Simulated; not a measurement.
# BiMgSn4, r2SCAN: a self-consistent calculation at fixed positions

Program: an electronic-structure code (development build), plane waves with its own PAW datasets. The cell is a crystal's, with a point defect. It was generated, and needn't be a real material.

## Input

Lengths are in Å, energies in eV and positions fractional. Keys for the starting density, mixing and convergence are left out.

```yaml
crystal:
  lattice:
    - [-0.007125, 3.880603, 3.888667]
    - [3.969204, -0.014111, 3.895653]
    - [3.941221, 3.859607, 0.013871]
  atoms:
    - { symbol: Bi, position: [0.946389, 0.053963, 0.978392] }
    - { symbol: Mg, position: [0.292545, 0.213045, 0.202884] }
    - { symbol: Sn, position: [0.571966, 0.65528, 0.659082] }
    - { symbol: Sn, position: [0.133084, 0.690073, 0.646976] }
    - { symbol: Sn, position: [0.620173, 0.639739, 0.099844] }
    - { symbol: Sn, position: [0.573687, 0.140987, 0.649107] }
kpoints:
  mp_grid: { grid: [4, 4, 4], shift: [0.5, 0.5, 0.0] }
magnetization:
  spin_polarized: false
scf:
  occupations: { method: fermi_dirac }
  lower_state_search: "off"
hamiltonian:
  pseudopotentials: { kind: paw }
  xc: r2scan
basis:
  ecutwfc: 500
```

## Result

- Free energy: -38483.8859 eV per cell, -6413.9810 eV per atom (its zero depends on the PAW datasets)
- Energy extrapolated to zero smearing: -38483.8487 eV per cell
- Valence electrons: 81
- k-points at the start of the run: 32
- Spin: not polarised

Electrons near each atom are the smooth valence density's integral over a sphere (radii in Å: Bi 1.40, Mg 1.40, Sn 1.40). The spheres may overlap, only waves up to 11 Å⁻¹ are summed, and the values aren't ionic charges.

| Atom | Electrons |
|---|---|
| Bi 1 | 13.01 |
| Mg 2 | 9.02 |
| Sn 3 | 12.85 |
| Sn 4 | 12.81 |
| Sn 5 | 12.71 |
| Sn 6 | 12.68 |

Long-wave Fourier components of the smooth valence density, as its integral over the cell times exp(-iG·r), in electrons:

| h k l | d, Å | Re | Im |
|---|---|---|---|
| 0 1 0 | 4.529 | 2.28 | 7.11 |
| 1 0 0 | 4.519 | -11.7 | 4.54 |
| 1 1 1 | 4.508 | -7.52 | -1.92 |
| 0 0 1 | 4.487 | 3.35 | 13.4 |
| 0 1 1 | 3.959 | -4.16 | -4.17 |
| 1 1 0 | 3.885 | 5.14 | -0.88 |
| 1 0 1 | 3.877 | 3.88 | 4.19 |
| 1 -1 0 | 2.782 | 11.6 | 0.16 |
| 1 2 1 | 2.780 | 9.76 | -2.45 |
| 1 0 -1 | 2.765 | 10.8 | 5.47 |
| 1 1 2 | 2.757 | 11.2 | 0.06 |
| 2 1 1 | 2.747 | 14.2 | 9.61 |
| 0 1 -1 | 2.742 | 13.0 | -4.02 |
| 0 2 1 | 2.388 | 14.6 | -0.16 |

This state isn't known to be the ground state.
